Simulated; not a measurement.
# Zn4F24Sn4, PBE: a self-consistent calculation at fixed positions

Program: an electronic-structure code (development build), plane waves with its own PAW datasets. The cell is a slab in vacuum. It was generated, and needn't be a real material.

## Input

Lengths are in Å, energies in eV and positions fractional. Keys for the starting density, mixing and convergence are left out.

```yaml
crystal:
  lattice:
    - [5.630986, 0.0, 0.0]
    - [-2.486296, 4.669038, 0.0]
    - [0.0, 0.0, 26.193163]
  atoms:
    - { symbol: Zn, position: [0.597078, 0.354062, 0.060071] }
    - { symbol: Zn, position: [0.885481, 0.986454, 0.23141] }
    - { symbol: Zn, position: [0.174924, 0.650275, 0.39825] }
    - { symbol: Zn, position: [0.414765, 0.27128, 0.570711] }
    - { symbol: F, position: [0.499812, 0.082303, 0.138823] }
    - { symbol: F, position: [0.769195, 0.774969, 0.298585] }
    - { symbol: F, position: [0.013914, 0.314688, 0.470722] }
    - { symbol: F, position: [0.345454, 0.977006, 0.650688] }
    - { symbol: F, position: [0.260972, 0.967075, 0.015405] }
    - { symbol: F, position: [0.55538, 0.608479, 0.183986] }
    - { symbol: F, position: [0.85451, 0.25399, 0.348628] }
    - { symbol: F, position: [0.089978, 0.858957, 0.519262] }
    - { symbol: F, position: [0.351111, 0.596583, 0.082631] }
    - { symbol: F, position: [0.642942, 0.278873, 0.239723] }
    - { symbol: F, position: [0.96308, 0.913385, 0.411518] }
    - { symbol: F, position: [0.252252, 0.544162, 0.588416] }
    - { symbol: F, position: [0.993271, 0.229716, 0.149025] }
    - { symbol: F, position: [0.262745, 0.82836, 0.320639] }
    - { symbol: F, position: [0.578039, 0.514383, 0.48258] }
    - { symbol: F, position: [0.868562, 0.156415, 0.646806] }
    - { symbol: F, position: [0.005372, 0.739261, 0.117358] }
    - { symbol: F, position: [0.235316, 0.312699, 0.28472] }
    - { symbol: F, position: [0.530706, 0.016241, 0.451827] }
    - { symbol: F, position: [0.739833, 0.562646, 0.618134] }
    - { symbol: F, position: [0.855135, 0.068489, 0.052537] }
    - { symbol: F, position: [0.128305, 0.685031, 0.219991] }
    - { symbol: F, position: [0.401393, 0.306003, 0.386245] }
    - { symbol: F, position: [0.715024, 0.958518, 0.55398] }
    - { symbol: Sn, position: [0.27975, 0.701721, 0.152887] }
    - { symbol: Sn, position: [0.491812, 0.31089, 0.312525] }
    - { symbol: Sn, position: [0.822326, 0.910678, 0.477196] }
    - { symbol: Sn, position: [0.123148, 0.521809, 0.642093] }
kpoints:
  mp_grid: { grid: [4, 4, 1], shift: [0.5, 0.0, 0.0] }
magnetization:
  spin_polarized: false
scf:
  occupations: { method: fermi_dirac }
  lower_state_search: "off"
hamiltonian:
  pseudopotentials: { kind: paw }
  xc: pbe
basis:
  ecutwfc: 420
```

## Result

- Free energy: -56760.3865 eV per cell, -1773.7621 eV per atom (its zero depends on the PAW datasets)
- Energy extrapolated to zero smearing: -56760.2294 eV per cell
- Valence electrons: 272
- k-points at the start of the run: 8
- Spin: not polarised

Electrons near each atom are the smooth valence density's integral over a sphere (radii in Å: Zn 1.40, F 0.96, Sn 1.40). The spheres may overlap, only waves up to 11 Å⁻¹ are summed, and the values aren't ionic charges.

| Atom | Electrons |
|---|---|
| Zn 1 | 10.35 |
| Zn 2 | 10.62 |
| Zn 3 | 10.52 |
| Zn 4 | 10.60 |
| F 5 | 6.76 |
| F 6 | 6.66 |
| F 7 | 6.74 |
| F 8 | 6.61 |
| F 9 | 6.45 |
| F 10 | 6.67 |
| F 11 | 6.58 |
| F 12 | 6.68 |
| F 13 | 6.66 |
| F 14 | 6.62 |
| F 15 | 6.74 |
| F 16 | 7.07 |
| F 17 | 6.59 |
| F 18 | 6.63 |
| F 19 | 6.72 |
| F 20 | 6.75 |
| F 21 | 6.73 |
| F 22 | 6.96 |
| F 23 | 6.65 |
| F 24 | 6.62 |
| F 25 | 6.43 |
| F 26 | 6.71 |
| F 27 | 6.66 |
| F 28 | 6.65 |
| Sn 29 | 13.07 |
| Sn 30 | 13.22 |
| Sn 31 | 13.04 |
| Sn 32 | 13.99 |

Long-wave Fourier components of the smooth valence density, as the integral over the cell of the density times exp(-iG·r), in electrons:

| h k l | d, Å | Re | Im |
|---|---|---|---|
| 0 0 1 | 26.193 | -64.7 | -90.9 |
| 0 0 2 | 13.097 | 15.2 | -53.9 |
| 0 0 3 | 8.731 | 2.13 | 2.25 |
| 0 0 4 | 6.548 | -25.4 | -10.2 |
| 0 0 5 | 5.239 | 0.45 | -27.4 |
| 1 0 0 | 4.970 | 0.09 | -12.0 |
| 1 0 1 | 4.883 | -9.48 | 1.53 |
| 1 0 -1 | 4.883 | -8.60 | -8.22 |
| 1 -1 0 | 4.670 | -3.54 | 0.46 |
| 0 1 0 | 4.669 | 2.91 | -1.17 |
| 1 0 2 | 4.647 | -9.96 | 7.83 |
| 1 0 -2 | 4.647 | 4.91 | 3.15 |
| 1 -1 1 | 4.598 | -17.2 | -12.2 |
| 1 -1 -1 | 4.598 | -7.69 | -0.22 |

This state isn't known to be the ground state.
